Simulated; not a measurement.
# ZrNi5, r2SCANh: a self-consistent calculation at fixed positions

Program: an electronic-structure code (development build), plane waves with its own PAW datasets. The cell is strained, with displaced atoms. It was generated, and needn't be a real material.

## Input

Lengths are in Å, energies in eV and positions fractional. Keys for the starting density, mixing and convergence are left out.

```yaml
crystal:
  lattice:
    - [-0.060854, 3.428349, 3.375852]
    - [3.28284, 0.005387, 3.309611]
    - [3.331086, 3.410353, -0.042858]
  atoms:
    - { symbol: Zr, position: [0.996687, 0.96051, 0.993451] }
    - { symbol: Ni, position: [0.266065, 0.161277, 0.276401] }
    - { symbol: Ni, position: [0.587106, 0.630108, 0.650637] }
    - { symbol: Ni, position: [0.165517, 0.582697, 0.617747] }
    - { symbol: Ni, position: [0.608144, 0.651053, 0.115756] }
    - { symbol: Ni, position: [0.648026, 0.099211, 0.599061] }
kpoints:
  mp_grid: { grid: [3, 3, 3], shift: [0, 0, 0] }
magnetization:
  spin_polarized: false
scf:
  occupations: { method: gaussian, width: 0.1701 }
hamiltonian:
  pseudopotentials: { kind: paw }
  xc: r2scanh
basis:
  ecutwfc: 500
```

## Result

The hybrid ran on the mesh above. Its free energy and density were then corrected to a 5×5×5 mesh, by adding the change that an r2SCAN run showed between the two meshes.

- Free energy: -33415.4937 eV per cell, -5569.2489 eV per atom (its zero depends on the PAW datasets)
- Valence electrons: 102
- k-points at the start of the run: 14
- Spin: not polarised

Electrons near each atom are the smooth valence density's integral over a sphere (radii in Å: Zr 1.40, Ni 1.38). The spheres may overlap, only waves up to 11 Å⁻¹ are summed, and the values aren't ionic charges.

| Atom | Electrons |
|---|---|
| Zr 1 | 9.99 |
| Ni 2 | 17.66 |
| Ni 3 | 18.17 |
| Ni 4 | 18.06 |
| Ni 5 | 18.11 |
| Ni 6 | 18.06 |

Long-wave Fourier components of the smooth valence density, as its integral over the cell times exp(-iG·r), in electrons:

| h k l | d, Å | Re | Im |
|---|---|---|---|
| 1 0 0 | 3.950 | -20.1 | 1.55 |
| 0 0 1 | 3.923 | -16.0 | 6.65 |
| 1 1 1 | 3.855 | -16.3 | -6.42 |
| 0 1 0 | 3.847 | -4.65 | 11.0 |
| 1 0 1 | 3.417 | -5.23 | 3.79 |
| 1 1 0 | 3.363 | -4.84 | -4.27 |
| 0 1 1 | 3.336 | -8.42 | -3.47 |
| 1 0 -1 | 2.408 | 15.3 | 4.72 |
| 2 1 1 | 2.405 | 16.5 | 4.37 |
| 1 -1 0 | 2.391 | 14.9 | 7.68 |
| 0 1 -1 | 2.389 | 13.1 | 15.7 |
| 1 1 2 | 2.383 | 15.1 | 8.89 |
| 1 2 1 | 2.331 | 11.2 | 8.72 |
| 2 0 1 | 2.065 | 25.5 | 20.6 |

This state isn't known to be the ground state.
